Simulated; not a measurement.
# NO2Na, a composed functional: a self-consistent calculation at fixed positions

Program: an electronic-structure code (development build), plane waves with its own PAW datasets. The cell is strained, with displaced atoms. It was generated, and needn't be a real material.

## Input

Lengths are in Å, energies in eV and positions fractional. Keys for the starting density, mixing and convergence are left out.

```yaml
crystal:
  lattice:
    - [-1.761413, 2.779237, 2.672963]
    - [3.59426, 0.036152, 0.01038]
    - [1.817527, 2.846713, -2.705907]
  atoms:
    - { symbol: "N", position: [0.107358, 0.012644, 0.06091] }
    - { symbol: O, position: [0.15445, 0.229399, 0.765811] }
    - { symbol: O, position: [0.781804, 0.882439, 0.083078] }
    - { symbol: Na, position: [0.543063, 0.003863, 0.558584] }
kpoints:
  mp_grid: { grid: [5, 6, 5], shift: [0.0, 0.5, 0.0] }
magnetization:
  spin_polarized: false
scf:
  occupations: { method: cold, width: 0.2227 }
  lower_state_search: "off"
hamiltonian:
  pseudopotentials: { kind: paw }
  xc:
    exchange: { pbe: { weight: 1.0, kappa: 0.67, mu: 0.1559 } }
    correlation: pbe
basis:
  ecutwfc: 420
```

## Result

- Free energy: -2978.7391 eV per cell, -744.6848 eV per atom (its zero depends on the PAW datasets)
- Energy extrapolated to zero smearing: -2978.7391 eV per cell
- Valence electrons: 26
- k-points at the start of the run: 75
- Spin: not polarised

Electrons near each atom are the smooth valence density's integral over a sphere (radii in Å: N 1.02, O 0.95, Na 1.40). The spheres may overlap, only waves up to 11 Å⁻¹ are summed, and the values aren't ionic charges.

| Atom | Electrons |
|---|---|
| N 1 | 6.28 |
| O 2 | 6.18 |
| O 3 | 5.98 |
| Na 4 | 8.31 |

Long-wave Fourier components of the smooth valence density, as the integral over the cell of the density times exp(-iG·r), in electrons:

| h k l | d, Å | Re | Im |
|---|---|---|---|
| 0 0 1 | 3.914 | 1.37 | 3.63 |
| 1 0 0 | 3.869 | -0.48 | 0.43 |
| 0 1 1 | 3.056 | 5.55 | 2.20 |
| 1 -1 0 | 3.001 | 3.54 | 4.44 |
| 0 1 0 | 2.998 | 13.6 | -1.78 |
| 1 -1 -1 | 2.982 | 13.8 | 0.46 |
| 1 0 1 | 2.812 | 12.9 | -1.23 |
| 1 0 -1 | 2.695 | 4.55 | 1.12 |
| 0 1 2 | 2.070 | 8.30 | -3.12 |
| 1 1 1 | 2.062 | 6.72 | -4.59 |
| 1 -1 1 | 2.041 | 7.14 | -1.61 |
| 2 -1 0 | 2.023 | 6.32 | -3.19 |
| 1 -1 -2 | 2.022 | -5.55 | -1.02 |
| 1 1 0 | 2.020 | -7.58 | 0.74 |

This state isn't known to be the ground state.
